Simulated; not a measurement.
# MnSr7F16, r2SCAN: a self-consistent calculation at fixed positions

Program: an electronic-structure code (development build), plane waves with its own PAW datasets. The cell is a crystal's, with a point defect. It was generated, and needn't be a real material.

## Input

Lengths are in Å, energies in eV and positions fractional. Keys for the starting density, mixing and convergence are left out.

```yaml
crystal:
  lattice:
    - [0.0, 5.75828863, 5.75828863]
    - [5.75828863, 0.0, 5.75828863]
    - [5.75828863, 5.75828863, 0.0]
  atoms:
    - { symbol: Mn, position: [0.0, 0.0, 0.0], spin: 5.0 }
    - { symbol: Sr, position: [0.0, 0.0, 0.5] }
    - { symbol: Sr, position: [0.0, 0.5, 0.0] }
    - { symbol: Sr, position: [0.0, 0.5, 0.5] }
    - { symbol: Sr, position: [0.5, 0.0, 0.0] }
    - { symbol: Sr, position: [0.5, 0.0, 0.5] }
    - { symbol: Sr, position: [0.5, 0.5, 0.0] }
    - { symbol: Sr, position: [0.5, 0.5, 0.5] }
    - { symbol: F, position: [0.127399079, 0.127399079, 0.127399079] }
    - { symbol: F, position: [0.127399079, 0.127399079, 0.617802762] }
    - { symbol: F, position: [0.127399079, 0.617802762, 0.127399079] }
    - { symbol: F, position: [0.125, 0.625, 0.625] }
    - { symbol: F, position: [0.617802762, 0.127399079, 0.127399079] }
    - { symbol: F, position: [0.625, 0.125, 0.625] }
    - { symbol: F, position: [0.625, 0.625, 0.125] }
    - { symbol: F, position: [0.625, 0.625, 0.625] }
    - { symbol: F, position: [0.375, 0.375, 0.375] }
    - { symbol: F, position: [0.375, 0.375, 0.875] }
    - { symbol: F, position: [0.375, 0.875, 0.375] }
    - { symbol: F, position: [0.382197238, 0.872600921, 0.872600921] }
    - { symbol: F, position: [0.875, 0.375, 0.375] }
    - { symbol: F, position: [0.872600921, 0.382197238, 0.872600921] }
    - { symbol: F, position: [0.872600921, 0.872600921, 0.382197238] }
    - { symbol: F, position: [0.872600921, 0.872600921, 0.872600921] }
kpoints:
  mp_grid: { grid: [3, 3, 3], shift: [0.0, 0.0, 0.0] }
magnetization:
  spin_polarized: true
scf:
  occupations: { method: fermi_dirac }
hamiltonian:
  pseudopotentials: { kind: paw }
  xc: r2scan
basis:
  ecutwfc: 500
```

## Result

- Free energy: -41795.7722 eV per cell, -1741.4905 eV per atom (its zero depends on the PAW datasets)
- Energy extrapolated to zero smearing: -41795.7722 eV per cell
- Valence electrons: 197
- k-points at the start of the run: 4
- Spin: collinear
- Total spin moment of the cell: about 5.0 μB

Electrons near each atom are the smooth valence density's integral over a sphere (radii in Å: Mn 1.40, Sr 1.40, F 0.96). The spheres may overlap, only waves up to 11 Å⁻¹ are summed, and the values aren't ionic charges. The spin moments are the program's own, from other spheres that don't overlap.

| Atom | Electrons | Spin moment, μB |
|---|---|---|
| Mn 1 | 13.29 | 4.62 |
| Sr 2 | 8.06 | 0.00 |
| Sr 3 | 8.06 | 0.00 |
| Sr 4 | 8.06 | 0.00 |
| Sr 5 | 8.06 | 0.00 |
| Sr 6 | 8.06 | 0.00 |
| Sr 7 | 8.06 | 0.00 |
| Sr 8 | 8.06 | 0.00 |
| F 9 | 6.74 | 0.01 |
| F 10 | 6.74 | 0.01 |
| F 11 | 6.74 | 0.01 |
| F 12 | 6.76 | 0.00 |
| F 13 | 6.74 | 0.01 |
| F 14 | 6.76 | 0.00 |
| F 15 | 6.76 | 0.00 |
| F 16 | 6.76 | 0.00 |
| F 17 | 6.76 | 0.00 |
| F 18 | 6.76 | 0.00 |
| F 19 | 6.76 | 0.00 |
| F 20 | 6.74 | 0.01 |
| F 21 | 6.76 | 0.00 |
| F 22 | 6.74 | 0.01 |
| F 23 | 6.74 | 0.01 |
| F 24 | 6.74 | 0.01 |

Long-wave Fourier components of the smooth valence density, as its integral over the cell times exp(-iG·r), in electrons:

| h k l | d, Å | Re | Im |
|---|---|---|---|
| 0 0 1 | 6.649 | 4.37 | 0.00 |
| 0 1 0 | 6.649 | 4.37 | 0.00 |
| 1 0 0 | 6.649 | 4.37 | 0.00 |
| 1 1 1 | 6.649 | 4.37 | 0.00 |
| 0 1 1 | 5.758 | 3.71 | 0.00 |
| 1 0 1 | 5.758 | 3.71 | 0.00 |
| 1 1 0 | 5.758 | 3.71 | 0.00 |
| 0 1 -1 | 4.072 | 5.50 | 0.00 |
| 1 0 -1 | 4.072 | 5.50 | 0.00 |
| 1 1 2 | 4.072 | 5.50 | 0.00 |
| 1 -1 0 | 4.072 | 5.50 | 0.00 |
| 1 2 1 | 4.072 | 5.50 | 0.00 |
| 2 1 1 | 4.072 | 5.50 | 0.00 |
| 1 1 -1 | 3.472 | 5.34 | 0.00 |

This state isn't known to be the ground state.
